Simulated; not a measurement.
# Cs2Sm2O2Se6, a composed functional: a self-consistent calculation at fixed positions

Program: an electronic-structure code (development build), plane waves with its own PAW datasets. The cell is a known structure type with other elements put in, at an estimated volume. It was generated, and needn't be a real material.

## Input

Lengths are in Å, energies in eV and positions fractional. Keys for the starting density, mixing and convergence are left out.

```yaml
crystal:
  lattice:
    - [4.245426, 0.0, 0.0]
    - [2.122713, -7.844403, 0.0]
    - [0.0, 0.0, -11.10531]
  atoms:
    - { symbol: Cs, position: [0.24706, 0.50588, 0.25] }
    - { symbol: Cs, position: [0.75294, 0.49412, 0.75] }
    - { symbol: Sm, position: [0.5, 0.0, 0.5] }
    - { symbol: Sm, position: [0.5, 0.0, 0.0] }
    - { symbol: O, position: [0.96025, 0.0795, 0.25] }
    - { symbol: O, position: [0.03975, 0.9205, 0.75] }
    - { symbol: Se, position: [0.56455, 0.8709, 0.25] }
    - { symbol: Se, position: [0.43545, 0.1291, 0.75] }
    - { symbol: Se, position: [0.87472, 0.25056, 0.45085] }
    - { symbol: Se, position: [0.12528, 0.74944, 0.95085] }
    - { symbol: Se, position: [0.12528, 0.74944, 0.54915] }
    - { symbol: Se, position: [0.87472, 0.25056, 0.04915] }
kpoints:
  mp_grid: { grid: [5, 3, 2], shift: [0.5, 0.0, 0.5] }
magnetization:
  spin_polarized: false
scf:
  occupations: { method: fermi_dirac }
  lower_state_search: "off"
hamiltonian:
  pseudopotentials: { kind: paw }
  xc: { exchange: rpw86, correlation: pbe }
basis:
  ecutwfc: 420
```

## Result

- Free energy: -62221.5860 eV per cell, -5185.1322 eV per atom (its zero depends on the PAW datasets)
- Energy extrapolated to zero smearing: -62221.0191 eV per cell
- Valence electrons: 158
- k-points at the start of the run: 8
- Spin: not polarised

Electrons near each atom are the smooth valence density's integral over a sphere (radii in Å: Cs 1.40, Sm 1.40, O 0.95, Se 1.40). The spheres may overlap, only waves up to 11 Å⁻¹ are summed, and the values aren't ionic charges.

| Atom | Electrons |
|---|---|
| Cs 1 | 6.69 |
| Cs 2 | 6.69 |
| Sm 3 | 13.59 |
| Sm 4 | 13.59 |
| O 5 | 5.25 |
| O 6 | 5.25 |
| Se 7 | 14.79 |
| Se 8 | 14.79 |
| Se 9 | 14.85 |
| Se 10 | 14.85 |
| Se 11 | 14.85 |
| Se 12 | 14.85 |

Long-wave Fourier components of the smooth valence density, as its integral over the cell times exp(-iG·r), in electrons:

| h k l | d, Å | Re | Im |
|---|---|---|---|
| 0 1 0 | 7.844 | 44.2 | 0.00 |
| 0 1 1 | 6.407 | -1.58 | 0.00 |
| 0 1 -1 | 6.407 | 1.58 | 0.00 |
| 0 0 2 | 5.553 | 20.0 | 0.00 |
| 0 1 2 | 4.532 | 6.17 | 0.00 |
| 0 1 -2 | 4.532 | 6.17 | 0.00 |
| 1 0 0 | 4.098 | 0.76 | 0.00 |
| 1 1 0 | 4.098 | 0.76 | 0.00 |
| 0 2 0 | 3.922 | -15.9 | 0.00 |
| 1 0 1 | 3.845 | 14.2 | 0.00 |
| 1 0 -1 | 3.845 | -14.2 | 0.00 |
| 1 1 1 | 3.845 | -14.2 | 0.00 |
| 1 1 -1 | 3.845 | 14.2 | 0.00 |
| 0 2 1 | 3.698 | 15.7 | 0.00 |

This state isn't known to be the ground state.
